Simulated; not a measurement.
# Pa2O4, revPBE: a self-consistent calculation at fixed positions

Program: an electronic-structure code (development build), plane waves with its own PAW datasets. The cell is strained, with displaced atoms. It was generated, and needn't be a real material.

## Input

Lengths are in Å, energies in eV and positions fractional. Keys for the starting density, mixing and convergence are left out.

```yaml
crystal:
  lattice:
    - [-2.730615, -0.060212, 2.737075]
    - [2.869651, -0.037148, 2.876112]
    - [0.023065, 5.686931, -0.09736]
  atoms:
    - { symbol: Pa, position: [0.992426, 0.004514, 0.999748] }
    - { symbol: Pa, position: [0.508054, 0.49712, 0.499168] }
    - { symbol: O, position: [0.002636, 0.503915, 0.24554] }
    - { symbol: O, position: [0.514162, 0.999045, 0.747202] }
    - { symbol: O, position: [0.007574, 0.505406, 0.74699] }
    - { symbol: O, position: [0.505358, 0.002677, 0.253622] }
kpoints:
  mp_grid: { grid: [5, 5, 3], shift: [0.5, 0.0, 0.5] }
magnetization:
  spin_polarized: false
scf:
  occupations: { method: fermi_dirac }
  lower_state_search: "off"
hamiltonian:
  pseudopotentials: { kind: paw }
  xc: revpbe
basis:
  ecutwfc: 420
```

## Result

- Free energy: -29607.8452 eV per cell, -4934.6409 eV per atom (its zero depends on the PAW datasets)
- Energy extrapolated to zero smearing: -29607.6963 eV per cell
- Valence electrons: 50
- k-points at the start of the run: 38
- Spin: not polarised

Electrons near each atom are the smooth valence density's integral over a sphere (radii in Å: Pa 1.40, O 0.95). The spheres may overlap, only waves up to 11 Å⁻¹ are summed, and the values aren't ionic charges.

| Atom | Electrons |
|---|---|
| Pa 1 | 9.67 |
| Pa 2 | 9.67 |
| O 3 | 5.69 |
| O 4 | 5.70 |
| O 5 | 5.69 |
| O 6 | 5.69 |

Long-wave Fourier components of the smooth valence density, as the integral over the cell of the density times exp(-iG·r), in electrons:

| h k l | d, Å | Re | Im |
|---|---|---|---|
| 0 0 1 | 5.684 | -0.17 | -0.03 |
| 0 1 0 | 4.062 | 0.00 | -0.09 |
| 1 0 0 | 3.865 | 0.02 | 0.97 |
| 0 1 -1 | 3.334 | 11.2 | -0.10 |
| 0 1 1 | 3.277 | 10.6 | -0.02 |
| 1 0 -1 | 3.242 | 11.1 | -0.07 |
| 1 0 1 | 3.152 | 10.4 | 0.02 |
| 0 0 2 | 2.842 | -8.83 | -0.31 |
| 1 1 0 | 2.803 | -8.84 | 1.06 |
| 1 -1 0 | 2.797 | -8.88 | 0.54 |
| 1 1 -1 | 2.549 | 0.42 | 0.16 |
| 1 -1 -1 | 2.519 | 0.52 | 0.48 |
| 1 -1 1 | 2.501 | -0.27 | 0.48 |
| 1 1 1 | 2.480 | -0.16 | 0.16 |

This state isn't known to be the ground state.
